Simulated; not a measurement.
# Lu14S4Pd4, PBE: a self-consistent calculation at fixed positions

Program: an electronic-structure code (development build), plane waves with its own PAW datasets. The cell is a crystal's, with a point defect. It was generated, and needn't be a real material.

## Input

Lengths are in Å, energies in eV and positions fractional. Keys for the starting density, mixing and convergence are left out.

```yaml
crystal:
  lattice:
    - [-1.845739, 7.235952, 4.493023]
    - [7.379676, 0.017563, -0.029585]
    - [1.880083, 7.245923, -4.494935]
  atoms:
    - { symbol: Lu, position: [0.996381, 0.013158, 0.99257] }
    - { symbol: Lu, position: [0.991076, 0.495577, 0.006179] }
    - { symbol: S, position: [0.266898, 0.391111, 0.745856] }
    - { symbol: S, position: [0.262054, 0.870939, 0.731783] }
    - { symbol: Lu, position: [0.915165, 0.144431, 0.374643] }
    - { symbol: S, position: [0.909957, 0.63472, 0.376698] }
    - { symbol: Lu, position: [0.62299, 0.130404, 0.092509] }
    - { symbol: Lu, position: [0.627932, 0.633848, 0.078704] }
    - { symbol: Pd, position: [0.699798, 0.469731, 0.833884] }
    - { symbol: Pd, position: [0.695561, 0.971023, 0.829382] }
    - { symbol: Pd, position: [0.164922, 0.462363, 0.307574] }
    - { symbol: Pd, position: [0.166878, 0.958638, 0.307486] }
    - { symbol: Lu, position: [0.315725, 0.314727, 0.055332] }
    - { symbol: Lu, position: [0.310327, 0.814786, 0.051904] }
    - { symbol: Lu, position: [0.934121, 0.305053, 0.698413] }
    - { symbol: Lu, position: [0.942528, 0.812668, 0.693949] }
    - { symbol: Lu, position: [0.286071, 0.203149, 0.459826] }
    - { symbol: Lu, position: [0.294283, 0.727999, 0.452082] }
    - { symbol: Lu, position: [0.547658, 0.20357, 0.720055] }
    - { symbol: Lu, position: [0.557841, 0.717543, 0.71295] }
    - { symbol: Lu, position: [0.653786, 0.325813, 0.342213] }
    - { symbol: S, position: [0.650342, 0.815346, 0.339721] }
kpoints:
  mp_grid: { grid: [3, 3, 3], shift: [0.0, 0.5, 0.5] }
magnetization:
  spin_polarized: false
scf:
  occupations: { method: fermi_dirac }
  lower_state_search: "off"
hamiltonian:
  pseudopotentials: { kind: paw }
  xc: pbe
basis:
  ecutwfc: 420
```

## Result

- Free energy: -237765.6040 eV per cell, -10807.5275 eV per atom (its zero depends on the PAW datasets)
- Energy extrapolated to zero smearing: -237765.3335 eV per cell
- Valence electrons: 446
- k-points at the start of the run: 14
- Spin: not polarised

Electrons near each atom are the smooth valence density's integral over a sphere (radii in Å: Lu 1.40, S 1.32, Pd 1.40). The spheres may overlap, only waves up to 11 Å⁻¹ are summed, and the values aren't ionic charges.

| Atom | Electrons |
|---|---|
| Lu 1 | 22.79 |
| Lu 2 | 22.87 |
| S 3 | 5.32 |
| S 4 | 5.35 |
| Lu 5 | 23.01 |
| S 6 | 5.13 |
| Lu 7 | 23.03 |
| Lu 8 | 23.06 |
| Pd 9 | 17.73 |
| Pd 10 | 17.77 |
| Pd 11 | 17.55 |
| Pd 12 | 17.58 |
| Lu 13 | 23.04 |
| Lu 14 | 23.02 |
| Lu 15 | 23.10 |
| Lu 16 | 23.10 |
| Lu 17 | 23.05 |
| Lu 18 | 22.97 |
| Lu 19 | 23.09 |
| Lu 20 | 22.99 |
| Lu 21 | 23.19 |
| S 22 | 5.30 |

Long-wave Fourier components of the smooth valence density, as its integral over the cell times exp(-iG·r), in electrons:

| h k l | d, Å | Re | Im |
|---|---|---|---|
| 0 0 1 | 7.628 | 28.6 | 1.83 |
| 1 0 0 | 7.627 | -3.50 | 9.98 |
| 1 0 1 | 7.241 | -67.1 | 21.3 |
| 0 1 0 | 6.806 | 8.46 | -30.6 |
| 0 1 1 | 6.199 | -30.8 | 16.8 |
| 1 -1 0 | 6.177 | -9.02 | 0.78 |
| 1 1 1 | 4.970 | -23.4 | -20.2 |
| 1 -1 1 | 4.949 | 1.63 | 6.94 |
| 1 -1 -1 | 4.665 | 5.66 | -9.11 |
| 1 0 -1 | 4.487 | 39.4 | 29.3 |
| 1 1 0 | 4.413 | 30.0 | -10.7 |
| 0 1 -1 | 4.405 | 14.0 | 11.6 |
| 1 0 2 | 4.252 | 10.8 | -35.2 |
| 2 0 1 | 4.251 | 0.23 | 32.5 |

This state isn't known to be the ground state.
